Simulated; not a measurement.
# Cl2SDy2, LDA with spin-orbit coupling: a self-consistent calculation at fixed positions

Program: an electronic-structure code (development build), plane waves with its own PAW datasets. The cell is a known structure type with other elements put in, at an estimated volume. It was generated, and needn't be a real material.

## Input

Lengths are in Å, energies in eV and positions fractional. Keys for the starting density, mixing and convergence are left out.

```yaml
crystal:
  lattice:
    - [4.30952, 0.0, 0.0]
    - [-2.15476, 3.732158, 0.0]
    - [0.0, 0.0, 7.41552]
  atoms:
    - { symbol: Cl, position: [0.3333, 0.6667, 0.64] }
    - { symbol: Cl, position: [0.6667, 0.3333, 0.36] }
    - { symbol: S, position: [0.0, 0.0, 0.0] }
    - { symbol: Dy, position: [0.3333, 0.6667, 0.29], spin: 5, spin_axis: [1.0, 0.0, 0.0] }
    - { symbol: Dy, position: [0.6667, 0.3333, 0.71], spin: 5, spin_axis: [1.0, 0.0, 0.0] }
kpoints:
  mp_grid: { grid: [5, 5, 3], shift: [0.0, 0.0, 0.5] }
magnetization:
  noncollinear: true
  spin_orbit: true
scf:
  occupations: { method: fermi_dirac, width: 0.136 }
hamiltonian:
  pseudopotentials: { kind: paw_fr }
  xc: lda
basis:
  ecutwfc: 420
```

## Result

- Free energy: -23770.5487 eV per cell, -4754.1097 eV per atom (its zero depends on the PAW datasets)
- Energy extrapolated to zero smearing: -23770.1202 eV per cell
- Valence electrons: 60
- k-points at the start of the run: 38
- Spin: spinor wavefunctions
- Total spin moment of the cell: about (8.4, 0.0, 0.0) μB

Electrons near each atom are the smooth valence density's integral over a sphere (radii in Å: Cl 1.28, S 1.32, Dy 1.40). The spheres may overlap, only waves up to 11 Å⁻¹ are summed, and the values aren't ionic charges. The spin moments are the program's own, under a smooth weight round each atom that overlaps its neighbours', so an atom can show some of a neighbour's spin and they needn't add up to the total.

| Atom | Electrons | Spin moment (x, y, z), μB |
|---|---|---|
| Cl 1 | 6.45 | 0.00, 0.00, 0.00 |
| Cl 2 | 6.45 | 0.00, 0.00, 0.00 |
| S 3 | 5.14 | -0.01, 0.00, 0.00 |
| Dy 4 | 17.99 | 4.12, 0.00, 0.00 |
| Dy 5 | 17.99 | 4.12, 0.00, 0.00 |

Long-wave Fourier components of the smooth valence density, as its integral over the cell times exp(-iG·r), in electrons:

| h k l | d, Å | Re | Im |
|---|---|---|---|
| 0 0 1 | 7.415 | -11.5 | 0.00 |
| 0 1 0 | 3.732 | -15.3 | 0.00 |
| 1 0 0 | 3.732 | -15.3 | 0.00 |
| 1 -1 0 | 3.732 | -15.3 | 0.00 |
| 0 0 2 | 3.708 | -23.2 | 0.00 |
| 0 1 1 | 3.334 | 26.5 | 0.00 |
| 0 1 -1 | 3.334 | -8.34 | 0.00 |
| 1 0 1 | 3.334 | -8.35 | 0.00 |
| 1 0 -1 | 3.334 | 26.5 | 0.00 |
| 1 -1 1 | 3.334 | 26.5 | 0.00 |
| 1 -1 -1 | 3.334 | -8.33 | 0.00 |
| 0 1 2 | 2.630 | 7.67 | 0.00 |
| 0 1 -2 | 2.630 | 17.4 | 0.00 |
| 1 0 2 | 2.630 | 17.4 | 0.00 |

This state isn't known to be the ground state. An open f shell has many self-consistent states, and a run often ends in a higher one.
